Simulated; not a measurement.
# Os2F6, a composed functional: a self-consistent calculation at fixed positions

Program: an electronic-structure code (development build), plane waves with its own PAW datasets. The cell is a known structure type with other elements put in, then strained and with its atoms displaced. It was generated, and needn't be a real material.

## Input

Lengths are in Å, energies in eV and positions fractional. Keys for the starting density, mixing and convergence are left out.

```yaml
crystal:
  lattice:
    - [-0.083513, -2.757227, 3.987293]
    - [2.306208, -1.590704, -4.01633]
    - [3.001266, 1.559695, 3.884383]
  atoms:
    - { symbol: Os, position: [0.013462, 0.99368, 0.988632] }
    - { symbol: Os, position: [0.510871, 0.530192, 0.491358] }
    - { symbol: F, position: [0.419761, 0.916703, 0.793748] }
    - { symbol: F, position: [0.045823, 0.232151, 0.758355] }
    - { symbol: F, position: [0.758956, 0.597219, 0.767973] }
    - { symbol: F, position: [0.572392, 0.100389, 0.280616] }
    - { symbol: F, position: [0.903144, 0.754897, 0.246893] }
    - { symbol: F, position: [0.221144, 0.403287, 0.217225] }
kpoints:
  mp_grid: { grid: [5, 5, 4], shift: [0.0, 0.0, 0.5] }
magnetization:
  spin_polarized: false
scf:
  occupations: { method: fermi_dirac, width: 0.0976 }
  lower_state_search: "off"
hamiltonian:
  pseudopotentials: { kind: paw }
  xc: { exchange: rpw86, correlation: pbe }
basis:
  ecutwfc: 420
```

## Result

- Free energy: -27803.4408 eV per cell, -3475.4301 eV per atom (its zero depends on the PAW datasets)
- Energy extrapolated to zero smearing: -27803.3305 eV per cell
- Valence electrons: 74
- k-points at the start of the run: 50
- Spin: not polarised

Electrons near each atom are the smooth valence density's integral over a sphere (radii in Å: Os 1.40, F 0.96). The spheres may overlap, only waves up to 11 Å⁻¹ are summed, and the values aren't ionic charges.

| Atom | Electrons |
|---|---|
| Os 1 | 15.83 |
| Os 2 | 15.13 |
| F 3 | 6.81 |
| F 4 | 6.76 |
| F 5 | 6.82 |
| F 6 | 6.73 |
| F 7 | 6.89 |
| F 8 | 6.82 |

Long-wave Fourier components of the smooth valence density, as its integral over the cell times exp(-iG·r), in electrons:

| h k l | d, Å | Re | Im |
|---|---|---|---|
| 0 0 1 | 4.434 | 2.85 | 0.17 |
| 0 1 0 | 4.067 | 1.28 | 2.03 |
| 1 0 0 | 4.037 | 1.38 | 1.39 |
| 1 -1 1 | 3.967 | -0.35 | -2.03 |
| 1 -1 0 | 3.630 | 20.4 | 0.13 |
| 0 1 -1 | 3.549 | 20.5 | -2.50 |
| 1 0 1 | 3.515 | 19.5 | -1.69 |
| 0 1 1 | 2.642 | 13.8 | 1.19 |
| 1 0 -1 | 2.640 | 16.8 | -4.06 |
| 1 -1 2 | 2.557 | 16.7 | -2.53 |
| 1 -2 1 | 2.447 | -3.55 | 1.56 |
| 1 1 0 | 2.441 | -0.37 | -3.12 |
| 2 -1 1 | 2.422 | 4.01 | -1.47 |
| 1 -1 -1 | 2.295 | 1.07 | -0.61 |

This state isn't known to be the ground state.
